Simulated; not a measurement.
# Cr4S8Li4, r2SCAN: a self-consistent calculation at fixed positions

Program: an electronic-structure code (development build), plane waves with its own PAW datasets. The cell is strained, with displaced atoms. It was generated, and needn't be a real material.

## Input

Lengths are in Å, energies in eV and positions fractional. Keys for the starting density, mixing and convergence are left out.

```yaml
crystal:
  lattice:
    - [5.312587, 3.150108, 0.033805]
    - [-3.439818, 6.123707, -0.004006]
    - [1.827526, 3.119958, 5.830387]
  atoms:
    - { symbol: Cr, position: [0.002041, 0.012108, 0.017721] }
    - { symbol: Cr, position: [0.992792, 0.509492, 0.028311] }
    - { symbol: Cr, position: [0.477174, 0.735739, 0.013998] }
    - { symbol: Cr, position: [0.494659, 0.234097, 0.010486] }
    - { symbol: S, position: [0.060555, 0.18105, 0.248593] }
    - { symbol: S, position: [0.054499, 0.663774, 0.220491] }
    - { symbol: S, position: [0.546378, 0.937592, 0.204905] }
    - { symbol: S, position: [0.535974, 0.46463, 0.223134] }
    - { symbol: S, position: [0.421661, 0.559279, 0.802618] }
    - { symbol: S, position: [0.420413, 0.059768, 0.794427] }
    - { symbol: S, position: [0.916311, 0.292666, 0.777202] }
    - { symbol: S, position: [0.954677, 0.823358, 0.762104] }
    - { symbol: Li, position: [0.23399, 0.623326, 0.510248] }
    - { symbol: Li, position: [0.288772, 0.109738, 0.492835] }
    - { symbol: Li, position: [0.738779, 0.871367, 0.50086] }
    - { symbol: Li, position: [0.771696, 0.352123, 0.510361] }
kpoints:
  mp_grid: { grid: [4, 3, 3], shift: [0.0, 0.0, 0.0] }
magnetization:
  spin_polarized: false
scf:
  occupations: { method: gaussian, width: 0.1725 }
  lower_state_search: "off"
hamiltonian:
  pseudopotentials: { kind: paw }
  xc: r2scan
basis:
  ecutwfc: 500
```

## Result

- Free energy: -21608.8281 eV per cell, -1350.5518 eV per atom (its zero depends on the PAW datasets)
- Energy extrapolated to zero smearing: -21608.6575 eV per cell
- Valence electrons: 116
- k-points at the start of the run: 19
- Spin: not polarised

Electrons near each atom are the smooth valence density's integral over a sphere (radii in Å: Cr 1.40, S 1.32, Li 1.40). The spheres may overlap, only waves up to 11 Å⁻¹ are summed, and the values aren't ionic charges.

| Atom | Electrons |
|---|---|
| Cr 1 | 13.37 |
| Cr 2 | 13.56 |
| Cr 3 | 13.72 |
| Cr 4 | 13.59 |
| S 5 | 5.46 |
| S 6 | 5.63 |
| S 7 | 5.52 |
| S 8 | 5.49 |
| S 9 | 5.48 |
| S 10 | 5.50 |
| S 11 | 5.41 |
| S 12 | 5.34 |
| Li 13 | 2.75 |
| Li 14 | 2.81 |
| Li 15 | 2.67 |
| Li 16 | 2.88 |

Long-wave Fourier components of the smooth valence density, as the integral over the cell of the density times exp(-iG·r), in electrons:

| h k l | d, Å | Re | Im |
|---|---|---|---|
| 0 1 0 | 6.725 | 0.67 | -0.03 |
| 0 0 1 | 5.814 | 46.2 | -5.34 |
| 1 0 1 | 5.479 | -3.13 | -3.15 |
| 1 0 0 | 5.428 | -0.02 | -3.40 |
| 0 1 1 | 5.201 | 0.50 | 2.66 |
| 1 1 1 | 4.606 | 0.41 | 2.53 |
| 1 -1 0 | 4.489 | -2.31 | 0.40 |
| 1 1 0 | 4.000 | 1.68 | -0.81 |
| 1 -1 1 | 3.962 | 0.26 | -0.06 |
| 0 1 -1 | 3.880 | -1.07 | -1.42 |
| 0 2 0 | 3.362 | 1.50 | -8.38 |
| 0 2 1 | 3.360 | -0.61 | -10.0 |
| 1 1 2 | 3.316 | 0.81 | 2.19 |
| 1 0 2 | 3.300 | -0.55 | -3.63 |

This state isn't known to be the ground state. Spin polarisation was switched off, and a magnetic state may lie much lower.
